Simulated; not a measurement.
# Pb4Mg4Ba2, r2SCAN: a self-consistent calculation at fixed positions

Program: an electronic-structure code (development build), plane waves with its own PAW datasets. The cell matches entry 7222660 of the Crystallography Open Database, at 1.024 times its volume per atom.

## Input

Lengths are in Å, energies in eV and positions fractional. Keys for the starting density, mixing and convergence are left out.

```yaml
crystal:
  lattice:
    - [5.039554, 0.0, 0.0]
    - [0.0, 5.039554, 0.0]
    - [0.0, 0.0, 12.205801]
  atoms:
    - { symbol: Pb, position: [0.0, 0.5, 0.867] }
    - { symbol: Pb, position: [0.5, 0.0, 0.133] }
    - { symbol: Mg, position: [0.0, 0.0, 0.0] }
    - { symbol: Mg, position: [0.5, 0.5, 0.0] }
    - { symbol: Mg, position: [0.0, 0.5, 0.631] }
    - { symbol: Mg, position: [0.5, 0.0, 0.369] }
    - { symbol: Ba, position: [0.0, 0.5, 0.253] }
    - { symbol: Ba, position: [0.5, 0.0, 0.747] }
    - { symbol: Pb, position: [0.0, 0.0, 0.5] }
    - { symbol: Pb, position: [0.5, 0.5, 0.5] }
kpoints:
  mp_grid: { grid: [4, 4, 2], shift: [0.5, 0.5, 0.0] }
magnetization:
  spin_polarized: false
scf:
  occupations: { method: fermi_dirac }
  lower_state_search: "off"
hamiltonian:
  pseudopotentials: { kind: paw }
  xc: r2scan
basis:
  ecutwfc: 500
```

## Result

- Free energy: -67323.0730 eV per cell, -6732.3073 eV per atom (its zero depends on the PAW datasets)
- Energy extrapolated to zero smearing: -67323.0091 eV per cell
- Valence electrons: 116
- k-points at the start of the run: 6
- Spin: not polarised

Electrons near each atom are the smooth valence density's integral over a sphere (radii in Å: Pb 1.40, Mg 1.40, Ba 1.40). The spheres may overlap, only waves up to 11 Å⁻¹ are summed, and the values aren't ionic charges.

| Atom | Electrons |
|---|---|
| Pb 1 | 12.20 |
| Pb 2 | 12.20 |
| Mg 3 | 8.81 |
| Mg 4 | 8.81 |
| Mg 5 | 8.90 |
| Mg 6 | 8.90 |
| Ba 7 | 7.33 |
| Ba 8 | 7.33 |
| Pb 9 | 12.12 |
| Pb 10 | 12.12 |

Long-wave Fourier components of the smooth valence density, as its integral over the cell times exp(-iG·r), in electrons:

| h k l | d, Å | Re | Im |
|---|---|---|---|
| 0 0 1 | 12.206 | -2.93 | 0.00 |
| 0 0 2 | 6.103 | 23.1 | 0.00 |
| 0 1 1 | 4.658 | 0.00 | -16.1 |
| 0 1 -1 | 4.658 | 0.00 | 16.1 |
| 1 0 1 | 4.658 | 0.00 | 16.1 |
| 1 0 -1 | 4.658 | 0.00 | -16.1 |
| 0 0 3 | 4.069 | -6.27 | 0.00 |
| 0 1 2 | 3.886 | 0.00 | -3.70 |
| 0 1 -2 | 3.886 | 0.00 | 3.70 |
| 1 0 2 | 3.886 | 0.00 | 3.70 |
| 1 0 -2 | 3.886 | 0.00 | -3.70 |
| 1 1 0 | 3.563 | -8.77 | 0.00 |
| 1 -1 0 | 3.563 | -8.77 | 0.00 |
| 1 1 1 | 3.421 | -3.34 | 0.00 |

This state isn't known to be the ground state.
